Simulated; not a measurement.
# Au2Sr2Sb2, r2SCAN: a self-consistent calculation at fixed positions

Program: an electronic-structure code (development build), plane waves with its own PAW datasets. The cell is strained, with displaced atoms. It was generated, and needn't be a real material.

## Input

Lengths are in Å, energies in eV and positions fractional. Keys for the starting density, mixing and convergence are left out.

```yaml
crystal:
  lattice:
    - [2.378337, 4.145318, 0.002072]
    - [-2.420846, 4.16986, -0.024719]
    - [0.049866, -0.024338, 8.901469]
  atoms:
    - { symbol: Au, position: [0.01451, 0.022773, 0.006848] }
    - { symbol: Au, position: [0.973066, 0.025463, 0.499551] }
    - { symbol: Sr, position: [0.33595, 0.328158, 0.242995] }
    - { symbol: Sr, position: [0.647454, 0.699275, 0.748813] }
    - { symbol: Sb, position: [0.328485, 0.332062, 0.754044] }
    - { symbol: Sb, position: [0.684604, 0.661768, 0.250946] }
kpoints:
  mp_grid: { grid: [4, 4, 2], shift: [0.0, 0.5, 0.5] }
magnetization:
  spin_polarized: false
scf:
  occupations: { method: gaussian, width: 0.0379 }
  lower_state_search: "off"
hamiltonian:
  pseudopotentials: { kind: paw }
  xc: r2scan
basis:
  ecutwfc: 500
```

## Result

- Free energy: -46434.1297 eV per cell, -7739.0216 eV per atom (its zero depends on the PAW datasets)
- Energy extrapolated to zero smearing: -46434.1278 eV per cell
- Valence electrons: 88
- k-points at the start of the run: 16
- Spin: not polarised

Electrons near each atom are the smooth valence density's integral over a sphere (radii in Å: Au 1.40, Sr 1.40, Sb 1.40). The spheres may overlap, only waves up to 11 Å⁻¹ are summed, and the values aren't ionic charges.

| Atom | Electrons |
|---|---|
| Au 1 | 17.68 |
| Au 2 | 17.66 |
| Sr 3 | 8.26 |
| Sr 4 | 8.26 |
| Sb 5 | 13.25 |
| Sb 6 | 13.24 |

Long-wave Fourier components of the smooth valence density, as the integral over the cell of the density times exp(-iG·r), in electrons:

| h k l | d, Å | Re | Im |
|---|---|---|---|
| 0 0 1 | 8.901 | 0.58 | -0.81 |
| 0 0 2 | 4.450 | -6.27 | -1.19 |
| 0 1 0 | 4.175 | 12.8 | -4.24 |
| 1 1 0 | 4.157 | 9.90 | -2.77 |
| 1 0 0 | 4.138 | 12.4 | 1.15 |
| 0 1 -1 | 3.798 | -7.57 | -0.96 |
| 1 1 -1 | 3.775 | 7.35 | -2.26 |
| 1 0 1 | 3.762 | 9.15 | -6.08 |
| 0 1 1 | 3.762 | 7.19 | 0.32 |
| 1 1 1 | 3.759 | -8.55 | -3.40 |
| 1 0 -1 | 3.743 | -9.30 | -2.23 |
| 0 1 -2 | 3.064 | 36.7 | -2.77 |
| 1 1 -2 | 3.046 | 38.7 | -2.08 |
| 1 0 2 | 3.041 | 36.5 | -0.14 |

This state isn't known to be the ground state.
